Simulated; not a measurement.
# B3SiTb, r2SCAN: a self-consistent calculation at fixed positions

Program: an electronic-structure code (development build), plane waves with its own PAW datasets. The cell is a known structure type with other elements put in, then strained and with its atoms displaced. It was generated, and needn't be a real material.

## Input

Lengths are in Å, energies in eV and positions fractional. Keys for the starting density, mixing and convergence are left out.

```yaml
crystal:
  lattice:
    - [3.867889, -0.019759, -0.008164]
    - [-0.019759, 3.855358, -0.007468]
    - [-0.008164, -0.007468, 3.871547]
  atoms:
    - { symbol: B, position: [0.96422, 0.45295, 0.470514] }
    - { symbol: B, position: [0.497649, 0.99958, 0.503831] }
    - { symbol: B, position: [0.529053, 0.56961, 0.003087] }
    - { symbol: Si, position: [0.498941, 0.460491, 0.463925] }
    - { symbol: Tb, position: [0.99573, 0.016226, 0.992062] }
kpoints:
  mp_grid: { grid: [5, 5, 5], shift: [0.0, 0.0, 0.0] }
magnetization:
  spin_polarized: false
scf:
  occupations: { method: fermi_dirac, width: 0.0423 }
  lower_state_search: standard
hamiltonian:
  pseudopotentials: { kind: paw }
  xc: r2scan
basis:
  ecutwfc: 500
```

## Result

- Free energy: -11055.6114 eV per cell, -2211.1223 eV per atom (its zero depends on the PAW datasets)
- Energy extrapolated to zero smearing: -11055.6052 eV per cell
- Valence electrons: 32
- k-points at the start of the run: 63
- Spin: not polarised

Electrons near each atom are the smooth valence density's integral over a sphere (radii in Å: B 1.15, Si 1.40, Tb 1.40). The spheres may overlap, only waves up to 11 Å⁻¹ are summed, and the values aren't ionic charges.

| Atom | Electrons |
|---|---|
| B 1 | 2.96 |
| B 2 | 2.95 |
| B 3 | 2.89 |
| Si 4 | 4.99 |
| Tb 5 | 17.00 |

Long-wave Fourier components of the smooth valence density, as its integral over the cell times exp(-iG·r), in electrons:

| h k l | d, Å | Re | Im |
|---|---|---|---|
| 0 0 1 | 3.872 | 9.98 | -0.12 |
| 1 0 0 | 3.868 | 9.90 | 1.11 |
| 0 1 0 | 3.855 | 10.1 | -1.66 |
| 1 -1 0 | 2.744 | 10.2 | 1.48 |
| 1 0 -1 | 2.742 | 10.4 | -0.30 |
| 0 1 -1 | 2.737 | 10.4 | -1.01 |
| 1 0 1 | 2.730 | 10.4 | 0.79 |
| 0 1 1 | 2.727 | 10.2 | 1.01 |
| 1 1 0 | 2.717 | 10.1 | -1.88 |
| 1 -1 -1 | 2.239 | 10.6 | 0.99 |
| 1 -1 1 | 2.239 | 10.6 | 1.86 |
| 1 1 -1 | 2.230 | 10.4 | -1.17 |
| 1 1 1 | 2.218 | 10.2 | -0.34 |
| 0 0 2 | 1.936 | 8.41 | 0.83 |

This state isn't known to be the ground state.
